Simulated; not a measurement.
# NNd, PBEsol +U: a self-consistent calculation at fixed positions

Program: an electronic-structure code (development build), plane waves with its own PAW datasets. The cell is a known structure type with other elements put in, then strained and with its atoms displaced. It was generated, and needn't be a real material.

## Input

Lengths are in Å, energies in eV and positions fractional. Keys for the starting density, mixing and convergence are left out.

```yaml
crystal:
  lattice:
    - [-0.091393, 2.605599, 2.555092]
    - [2.521614, -0.101762, 2.565461]
    - [2.499374, 2.593728, -0.079523]
  atoms:
    - { symbol: "N", position: [0.556042, 0.409782, 0.522901], spin: 0.0 }
    - { symbol: Nd, position: [0.912889, 0.038067, 0.966161], spin: 3.0 }
kpoints:
  mp_grid: { grid: [6, 6, 6], shift: [0.0, 0.0, 0.0] }
magnetization:
  spin_polarized: true
scf:
  occupations: { method: tetrahedron }
hamiltonian:
  pseudopotentials: { kind: paw }
  xc: pbesol
  hubbard: { projectors: atomic, sites: [{ species: Nd, l: f, u_eff: 6.6 }] }
basis:
  ecutwfc: 420
```

## Result

- Free energy: -7615.5696 eV per cell, -3807.7848 eV per atom (its zero depends on the PAW datasets)
- Valence electrons: 19
- k-points at the start of the run: 112
- Spin: collinear
- Total spin moment of the cell: about 3.0 μB

Electrons near each atom are the smooth valence density's integral over a sphere (radii in Å: N 1.02, Nd 1.40). The spheres may overlap, only waves up to 11 Å⁻¹ are summed, and the values aren't ionic charges. The spin moments are the program's own, from other spheres that don't overlap.

| Atom | Electrons | Spin moment, μB |
|---|---|---|
| N 1 | 4.81 | -0.08 |
| Nd 2 | 11.68 | 2.80 |

Eigenvalues of the Hubbard occupation matrices (spin up; spin down):

- Nd 2 4f: 0.00 0.01 0.02 0.03 1.00 1.00 1.00; 0.00 0.01 0.01 0.01 0.01 0.02 0.03

Long-wave Fourier components of the smooth valence density, as its integral over the cell times exp(-iG·r), in electrons:

| h k l | d, Å | Re | Im |
|---|---|---|---|
| 0 1 0 | 3.053 | 3.49 | -3.50 |
| 1 0 0 | 3.040 | 2.35 | 4.70 |
| 0 0 1 | 3.020 | 2.94 | 1.89 |
| 1 1 1 | 2.899 | 2.05 | 2.87 |
| 1 0 1 | 2.647 | 6.71 | 2.23 |
| 1 1 0 | 2.598 | 8.12 | 2.29 |
| 0 1 1 | 2.554 | 7.93 | 1.12 |
| 0 1 -1 | 1.888 | 3.70 | 0.03 |
| 1 -1 0 | 1.880 | 2.90 | 0.42 |
| 1 0 -1 | 1.847 | 4.00 | 0.45 |
| 2 1 1 | 1.823 | 2.71 | 1.58 |
| 1 1 2 | 1.798 | 3.24 | 1.37 |
| 1 2 1 | 1.796 | 3.44 | 1.59 |
| 1 -1 1 | 1.620 | 0.34 | 2.35 |

This state isn't known to be the ground state. An open f shell has many self-consistent states, and a run often ends in a higher one.
